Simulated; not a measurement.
# CdCo3NIr3LaGa2, a composed functional: a self-consistent calculation at fixed positions

Program: an electronic-structure code (development build), plane waves with its own PAW datasets. The cell is a stack of two films. It was generated, and needn't be a real material.

## Input

Lengths are in Å, energies in eV and positions fractional. Keys for the starting density, mixing and convergence are left out.

```yaml
crystal:
  lattice:
    - [3.953777, 0.01153, -0.003715]
    - [-0.016402, -5.670798, 0.112068]
    - [-0.007964, -0.168913, 8.536343]
  atoms:
    - { symbol: Cd, position: [0.66863, 0.719547, 0.216769] }
    - { symbol: Co, position: [0.180347, 0.018837, 0.060942] }
    - { symbol: Co, position: [0.172353, 0.496258, 0.105956] }
    - { symbol: Co, position: [0.648386, 0.240855, 0.245988] }
    - { symbol: "N", position: [0.097547, 0.259162, 0.237314] }
    - { symbol: Ir, position: [0.563699, 0.764865, 0.878815] }
    - { symbol: Ir, position: [0.526178, 0.280556, 0.862398] }
    - { symbol: Ir, position: [0.606072, 0.504055, 0.611195] }
    - { symbol: La, position: [0.112992, 0.965842, 0.604269] }
    - { symbol: Ga, position: [0.087568, 0.524805, 0.787547] }
    - { symbol: Ga, position: [0.028434, 0.551296, 0.379902] }
kpoints:
  mp_grid: { grid: [5, 3, 2], shift: [0.5, 0.0, 0.0] }
magnetization:
  spin_polarized: false
scf:
  occupations: { method: fermi_dirac }
  lower_state_search: "off"
hamiltonian:
  pseudopotentials: { kind: paw }
  xc: { exchange: pbe, correlation: lda }
basis:
  ecutwfc: 420
```

## Result

- Free energy: -74187.8820 eV per cell, -6744.3529 eV per atom (its zero depends on the PAW datasets)
- Energy extrapolated to zero smearing: -74187.6781 eV per cell
- Valence electrons: 164
- k-points at the start of the run: 16
- Spin: not polarised

Electrons near each atom are the smooth valence density's integral over a sphere (radii in Å: Cd 1.40, Co 1.39, N 1.02, Ir 1.40, La 1.40, Ga 1.40). The spheres may overlap, only waves up to 11 Å⁻¹ are summed, and the values aren't ionic charges.

| Atom | Electrons |
|---|---|
| Cd 1 | 19.12 |
| Co 2 | 16.42 |
| Co 3 | 17.22 |
| Co 4 | 16.92 |
| N 5 | 5.07 |
| Ir 6 | 15.98 |
| Ir 7 | 16.08 |
| Ir 8 | 16.12 |
| La 9 | 8.20 |
| Ga 10 | 12.80 |
| Ga 11 | 12.53 |

Long-wave Fourier components of the smooth valence density, as its integral over the cell times exp(-iG·r), in electrons:

| h k l | d, Å | Re | Im |
|---|---|---|---|
| 0 0 1 | 8.531 | 28.7 | -13.1 |
| 0 1 0 | 5.667 | -33.3 | 2.98 |
| 0 1 1 | 4.809 | 7.26 | -4.58 |
| 0 1 -1 | 4.637 | 14.2 | 1.22 |
| 0 0 2 | 4.266 | -25.9 | -9.83 |
| 1 0 0 | 3.954 | -10.2 | 0.88 |
| 1 0 -1 | 3.590 | -13.8 | -4.54 |
| 1 0 1 | 3.585 | -1.22 | -28.4 |
| 0 1 2 | 3.475 | 16.6 | 0.91 |
| 0 1 -2 | 3.345 | 15.3 | 7.22 |
| 1 -1 0 | 3.251 | 2.11 | -7.47 |
| 1 1 0 | 3.234 | -9.87 | -2.23 |
| 1 -1 -1 | 3.063 | -2.60 | 5.09 |
| 1 1 1 | 3.045 | -8.27 | 10.1 |

This state isn't known to be the ground state.
